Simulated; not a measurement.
# Pt8Sc, PBE: a self-consistent calculation at fixed positions

Program: an electronic-structure code (development build), plane waves with its own PAW datasets. The cell is a known structure type with other elements put in, then strained and with its atoms displaced. It was generated, and needn't be a real material.

## Input

Lengths are in Å, energies in eV and positions fractional. Keys for the starting density, mixing and convergence are left out.

```yaml
crystal:
  lattice:
    - [-0.022726, 0.036513, 3.878915]
    - [4.080298, -4.09063, 1.876282]
    - [4.085983, 4.07359, -1.924754]
  atoms:
    - { symbol: Pt, position: [0.238434, 0.035952, 0.621197] }
    - { symbol: Pt, position: [0.300183, 0.35593, 0.9978] }
    - { symbol: Pt, position: [0.657917, 0.012742, 0.326876] }
    - { symbol: Pt, position: [0.646685, 0.659091, 0.995126] }
    - { symbol: Sc, position: [0.997318, 0.981847, 0.950877] }
    - { symbol: Pt, position: [0.970028, 0.276805, 0.360716] }
    - { symbol: Pt, position: [0.359204, 0.680999, 0.305143] }
    - { symbol: Pt, position: [0.066025, 0.672025, 0.683122] }
    - { symbol: Pt, position: [0.701888, 0.303516, 0.663461] }
kpoints:
  mp_grid: { grid: [5, 3, 3], shift: [0.0, 0.0, 0.0] }
magnetization:
  spin_polarized: false
scf:
  occupations: { method: tetrahedron }
  lower_state_search: "off"
hamiltonian:
  pseudopotentials: { kind: paw }
  xc: pbe
basis:
  ecutwfc: 420
```

## Result

- Free energy: -102313.8023 eV per cell, -11368.2003 eV per atom (its zero depends on the PAW datasets)
- Valence electrons: 155
- k-points at the start of the run: 23
- Spin: not polarised

Electrons near each atom are the smooth valence density's integral over a sphere (radii in Å: Pt 1.40, Sc 1.40). The spheres may overlap, only waves up to 11 Å⁻¹ are summed, and the values aren't ionic charges.

| Atom | Electrons |
|---|---|
| Pt 1 | 18.26 |
| Pt 2 | 17.30 |
| Pt 3 | 17.69 |
| Pt 4 | 17.42 |
| Sc 5 | 10.31 |
| Pt 6 | 18.18 |
| Pt 7 | 17.25 |
| Pt 8 | 17.34 |
| Pt 9 | 17.68 |

Long-wave Fourier components of the smooth valence density, as its integral over the cell times exp(-iG·r), in electrons:

| h k l | d, Å | Re | Im |
|---|---|---|---|
| 0 1 0 | 5.798 | 0.24 | -4.93 |
| 0 0 1 | 5.774 | -8.11 | 1.40 |
| 0 1 -1 | 4.100 | -17.7 | 13.7 |
| 0 1 1 | 4.083 | -13.6 | 7.06 |
| 1 0 0 | 3.532 | 2.01 | -4.22 |
| 1 0 -1 | 3.519 | -14.4 | -13.8 |
| 1 1 0 | 3.487 | 11.9 | -5.21 |
| 1 1 -1 | 3.481 | -5.06 | 3.28 |
| 0 2 0 | 2.899 | -11.9 | -11.0 |
| 0 0 2 | 2.887 | -1.34 | 2.61 |
| 1 -1 0 | 2.696 | -1.59 | 8.01 |
| 1 -1 -1 | 2.688 | -3.23 | 0.99 |
| 1 0 1 | 2.677 | -3.87 | 10.8 |
| 1 0 -2 | 2.660 | 5.52 | -1.96 |

This state isn't known to be the ground state.
